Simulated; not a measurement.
# ThH2, PBE: a self-consistent calculation at fixed positions

Program: an electronic-structure code (development build), plane waves with its own PAW datasets. The cell is a known structure type with other elements put in, then strained and with its atoms displaced. It was generated, and needn't be a real material.

## Input

Lengths are in Å, energies in eV and positions fractional. Keys for the starting density, mixing and convergence are left out.

```yaml
crystal:
  lattice:
    - [-1.998173, 2.031464, 2.589013]
    - [2.010614, -2.129997, 2.676772]
    - [2.006124, 2.137948, -2.666933]
  atoms:
    - { symbol: Th, position: [0.022119, 0.983811, 0.00419] }
    - { symbol: H, position: [0.780554, 0.272662, 0.525062] }
    - { symbol: H, position: [0.247174, 0.739861, 0.512957] }
kpoints:
  mp_grid: { grid: [6, 6, 6], shift: [0.0, 0.5, 0.0] }
magnetization:
  spin_polarized: false
scf:
  occupations: { method: fermi_dirac, width: 0.036 }
  lower_state_search: "off"
hamiltonian:
  pseudopotentials: { kind: paw }
  xc: pbe
basis:
  ecutwfc: 420
```

## Result

- Free energy: -13266.7215 eV per cell, -4422.2405 eV per atom (its zero depends on the PAW datasets)
- Energy extrapolated to zero smearing: -13266.7188 eV per cell
- Valence electrons: 14
- k-points at the start of the run: 108
- Spin: not polarised

Electrons near each atom are the smooth valence density's integral over a sphere (radii in Å: Th 1.40, H 0.66). The spheres may overlap, only waves up to 11 Å⁻¹ are summed, and the values aren't ionic charges.

| Atom | Electrons |
|---|---|
| Th 1 | 8.48 |
| H 2 | 0.68 |
| H 3 | 0.68 |

Long-wave Fourier components of the smooth valence density, as its integral over the cell times exp(-iG·r), in electrons:

| h k l | d, Å | Re | Im |
|---|---|---|---|
| 0 1 -1 | 3.328 | 4.61 | 0.59 |
| 1 0 0 | 3.209 | 4.34 | -0.60 |
| 0 1 0 | 3.201 | 4.00 | 0.44 |
| 1 0 -1 | 3.186 | 4.02 | -0.47 |
| 0 0 1 | 2.898 | 2.18 | 0.08 |
| 1 -1 0 | 2.886 | 2.04 | -0.79 |
| 1 1 -1 | 2.631 | 1.60 | -0.02 |
| 1 -1 1 | 2.084 | 2.22 | -0.50 |
| 1 -1 -1 | 2.008 | 2.02 | -0.15 |
| 0 2 -1 | 1.974 | 1.90 | 0.26 |
| 1 1 -2 | 1.970 | 1.92 | 0.12 |
| 1 1 0 | 1.927 | 1.76 | -0.15 |
| 2 0 -1 | 1.917 | 1.70 | -0.26 |
| 0 1 -2 | 1.765 | 0.41 | 0.06 |

This state isn't known to be the ground state.
